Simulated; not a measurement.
# Sb4Ce4Te4, PBE: a self-consistent calculation at fixed positions

Program: an electronic-structure code (development build), plane waves with its own PAW datasets. The cell is disordered. It was generated, and needn't be a real material.

## Input

Lengths are in Å, energies in eV and positions fractional. Keys for the starting density, mixing and convergence are left out.

```yaml
crystal:
  lattice:
    - [6.626181, 1.049588, 0.224967]
    - [-0.360012, 8.420662, 0.015053]
    - [-0.358806, 0.149832, 6.638274]
  atoms:
    - { symbol: Sb, position: [0.212525, 0.89969, 0.33409] }
    - { symbol: Sb, position: [0.395923, 0.365278, 0.961762] }
    - { symbol: Sb, position: [0.516653, 0.103489, 0.241952] }
    - { symbol: Sb, position: [0.197752, 0.147696, 0.747368] }
    - { symbol: Ce, position: [0.502209, 0.801057, 0.745684] }
    - { symbol: Ce, position: [0.574026, 0.414671, 0.508955] }
    - { symbol: Ce, position: [0.071964, 0.572056, 0.666448] }
    - { symbol: Ce, position: [0.814691, 0.677831, 0.189954] }
    - { symbol: Te, position: [0.065502, 0.888181, 0.930853] }
    - { symbol: Te, position: [0.798288, 0.30819, 0.073049] }
    - { symbol: Te, position: [0.092462, 0.270212, 0.367425] }
    - { symbol: Te, position: [0.755536, 0.101413, 0.754893] }
kpoints:
  mp_grid: { grid: [3, 2, 3], shift: [0.0, 0.5, 0.0] }
magnetization:
  spin_polarized: false
scf:
  occupations: { method: fermi_dirac }
  lower_state_search: "off"
hamiltonian:
  pseudopotentials: { kind: paw }
  xc: pbe
basis:
  ecutwfc: 420
```

## Result

- Free energy: -80158.7372 eV per cell, -6679.8948 eV per atom (its zero depends on the PAW datasets)
- Energy extrapolated to zero smearing: -80158.1447 eV per cell
- Valence electrons: 172
- k-points at the start of the run: 9
- Spin: not polarised

Electrons near each atom are the smooth valence density's integral over a sphere (radii in Å: Sb 1.40, Ce 1.40, Te 1.40). The spheres may overlap, only waves up to 11 Å⁻¹ are summed, and the values aren't ionic charges.

| Atom | Electrons |
|---|---|
| Sb 1 | 13.08 |
| Sb 2 | 13.21 |
| Sb 3 | 13.10 |
| Sb 4 | 13.22 |
| Ce 5 | 9.31 |
| Ce 6 | 9.34 |
| Ce 7 | 9.33 |
| Ce 8 | 9.33 |
| Te 9 | 14.29 |
| Te 10 | 14.26 |
| Te 11 | 14.20 |
| Te 12 | 14.22 |

Long-wave Fourier components of the smooth valence density, as the integral over the cell of the density times exp(-iG·r), in electrons:

| h k l | d, Å | Re | Im |
|---|---|---|---|
| 0 1 0 | 8.370 | 17.7 | -30.8 |
| 1 0 0 | 6.668 | 7.36 | -8.78 |
| 0 0 1 | 6.646 | 11.7 | 4.65 |
| 1 1 0 | 5.533 | 8.92 | -2.57 |
| 0 1 1 | 5.279 | -0.52 | 1.69 |
| 0 1 -1 | 5.134 | 7.10 | -6.80 |
| 1 -1 0 | 4.946 | -1.46 | -18.8 |
| 1 0 -1 | 4.753 | -2.81 | 9.42 |
| 1 0 1 | 4.662 | 3.58 | 12.7 |
| 1 1 1 | 4.258 | 1.58 | 24.1 |
| 1 1 -1 | 4.247 | 24.2 | 5.39 |
| 0 2 0 | 4.185 | -15.2 | 10.8 |
| 1 -1 -1 | 4.029 | 23.1 | -21.3 |
| 1 -1 1 | 3.910 | -14.7 | 0.78 |

This state isn't known to be the ground state. Spin polarisation was switched off, and a magnetic state may lie much lower.
